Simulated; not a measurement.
# Pt2Cu2Ir2S2, PBE: a self-consistent calculation at fixed positions

Program: an electronic-structure code (development build), plane waves with its own PAW datasets. The cell is a known structure type with other elements put in, at an estimated volume. It was generated, and needn't be a real material.

## Input

Lengths are in Å, energies in eV and positions fractional. Keys for the starting density, mixing and convergence are left out.

```yaml
crystal:
  lattice:
    - [3.80996197, 0.0, 0.0]
    - [0.0, 3.80996197, 0.0]
    - [0.0, 0.0, 8.19244802]
  atoms:
    - { symbol: Pt, position: [0.25, 0.25, 0.1444], spin: 0.0 }
    - { symbol: Pt, position: [0.75, 0.75, 0.8556], spin: 0.0 }
    - { symbol: Cu, position: [0.25, 0.75, 0.5], spin: 1.0 }
    - { symbol: Cu, position: [0.75, 0.25, 0.5], spin: 1.0 }
    - { symbol: Ir, position: [0.25, 0.75, 0.0], spin: 1.0 }
    - { symbol: Ir, position: [0.75, 0.25, 0.0], spin: 1.0 }
    - { symbol: S, position: [0.25, 0.25, 0.666], spin: 0.0 }
    - { symbol: S, position: [0.75, 0.75, 0.334], spin: 0.0 }
kpoints:
  mp_grid: { grid: [5, 5, 3], shift: [0.0, 0.0, 0.5] }
magnetization:
  spin_polarized: true
scf:
  occupations: { method: fermi_dirac, width: 0.0295 }
hamiltonian:
  pseudopotentials: { kind: paw }
  xc: pbe
basis:
  ecutwfc: 420
```

## Result

- Free energy: -63958.6932 eV per cell, -7994.8366 eV per atom (its zero depends on the PAW datasets)
- Energy extrapolated to zero smearing: -63958.6796 eV per cell
- Valence electrons: 120
- k-points at the start of the run: 12
- Spin: collinear, with every site's spin moment under 0.01 μB

Electrons near each atom are the smooth valence density's integral over a sphere (radii in Å: Pt 1.40, Cu 1.40, Ir 1.40, S 1.32). The spheres may overlap, only waves up to 11 Å⁻¹ are summed, and the values aren't ionic charges.

| Atom | Electrons |
|---|---|
| Pt 1 | 18.05 |
| Pt 2 | 18.05 |
| Cu 3 | 18.81 |
| Cu 4 | 18.81 |
| Ir 5 | 17.31 |
| Ir 6 | 17.31 |
| S 7 | 5.39 |
| S 8 | 5.39 |

Long-wave Fourier components of the smooth valence density, as its integral over the cell times exp(-iG·r), in electrons:

| h k l | d, Å | Re | Im |
|---|---|---|---|
| 0 0 1 | 8.192 | 10.1 | 0.00 |
| 0 0 2 | 4.096 | 47.4 | 0.00 |
| 0 1 1 | 3.455 | -13.5 | 0.00 |
| 0 1 -1 | 3.455 | 13.5 | 0.00 |
| 1 0 1 | 3.455 | -13.5 | 0.00 |
| 1 0 -1 | 3.455 | 13.5 | 0.00 |
| 0 1 2 | 2.790 | -23.6 | 0.00 |
| 0 1 -2 | 2.790 | 23.6 | 0.00 |
| 1 0 2 | 2.790 | -23.6 | 0.00 |
| 1 0 -2 | 2.790 | 23.6 | 0.00 |
| 0 0 3 | 2.731 | -23.5 | 0.00 |
| 1 1 0 | 2.694 | 21.7 | 0.00 |
| 1 -1 0 | 2.694 | -21.7 | 0.00 |
| 1 1 1 | 2.559 | -19.6 | 0.00 |

This state isn't known to be the ground state.
